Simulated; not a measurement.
# Al3Tm2Si2, PBE: a self-consistent calculation at fixed positions

Program: an electronic-structure code (development build), plane waves with its own PAW datasets. The cell is strained, with displaced atoms. It was generated, and needn't be a real material.

## Input

Lengths are in Å, energies in eV and positions fractional. Keys for the starting density, mixing and convergence are left out.

```yaml
crystal:
  lattice:
    - [0.102748, 4.028912, 0.048333]
    - [4.751198, -1.885681, 0.006565]
    - [1.097682, -0.047214, -6.338295]
  atoms:
    - { symbol: Al, position: [0.987811, 0.967242, 0.994593] }
    - { symbol: Tm, position: [0.656253, 0.240823, 0.697049] }
    - { symbol: Tm, position: [0.426153, 0.750828, 0.330366] }
    - { symbol: Al, position: [0.291843, 0.637507, 0.86708] }
    - { symbol: Al, position: [0.718979, 0.380681, 0.124087] }
    - { symbol: Si, position: [0.114049, 0.196287, 0.340994] }
    - { symbol: Si, position: [0.916382, 0.790357, 0.64076] }
kpoints:
  mp_grid: { grid: [5, 4, 3], shift: [0.5, 0.5, 0.0] }
magnetization:
  spin_polarized: false
scf:
  occupations: { method: fermi_dirac }
  lower_state_search: "off"
hamiltonian:
  pseudopotentials: { kind: paw }
  xc: pbe
basis:
  ecutwfc: 420
```

## Result

- Free energy: -28708.9877 eV per cell, -4101.2840 eV per atom (its zero depends on the PAW datasets)
- Energy extrapolated to zero smearing: -28708.6359 eV per cell
- Valence electrons: 63
- k-points at the start of the run: 30
- Spin: not polarised

Electrons near each atom are the smooth valence density's integral over a sphere (radii in Å: Al 1.40, Tm 1.40, Si 1.40). The spheres may overlap, only waves up to 11 Å⁻¹ are summed, and the values aren't ionic charges.

| Atom | Electrons |
|---|---|
| Al 1 | 2.28 |
| Tm 2 | 21.13 |
| Tm 3 | 21.11 |
| Al 4 | 2.34 |
| Al 5 | 2.27 |
| Si 6 | 3.56 |
| Si 7 | 3.70 |

Long-wave Fourier components of the smooth valence density, as its integral over the cell times exp(-iG·r), in electrons:

| h k l | d, Å | Re | Im |
|---|---|---|---|
| 0 0 1 | 6.344 | -15.4 | 1.41 |
| 0 1 0 | 4.732 | 1.97 | 0.56 |
| 0 1 1 | 4.134 | 27.9 | -2.01 |
| 1 0 0 | 3.779 | -22.1 | 6.66 |
| 1 -1 0 | 3.631 | -20.3 | 6.21 |
| 0 1 -1 | 3.524 | -28.7 | -3.46 |
| 1 0 1 | 3.311 | -10.5 | 3.59 |
| 1 -1 -1 | 3.273 | -14.2 | 2.96 |
| 1 0 -1 | 3.186 | 28.8 | -5.02 |
| 0 0 2 | 3.172 | -21.7 | 3.70 |
| 1 -1 1 | 3.042 | 27.5 | -11.0 |
| 0 1 2 | 2.862 | -21.7 | 3.79 |
| 1 1 0 | 2.552 | 17.6 | -4.10 |
| 1 -1 -2 | 2.496 | 28.5 | -3.24 |

This state isn't known to be the ground state.
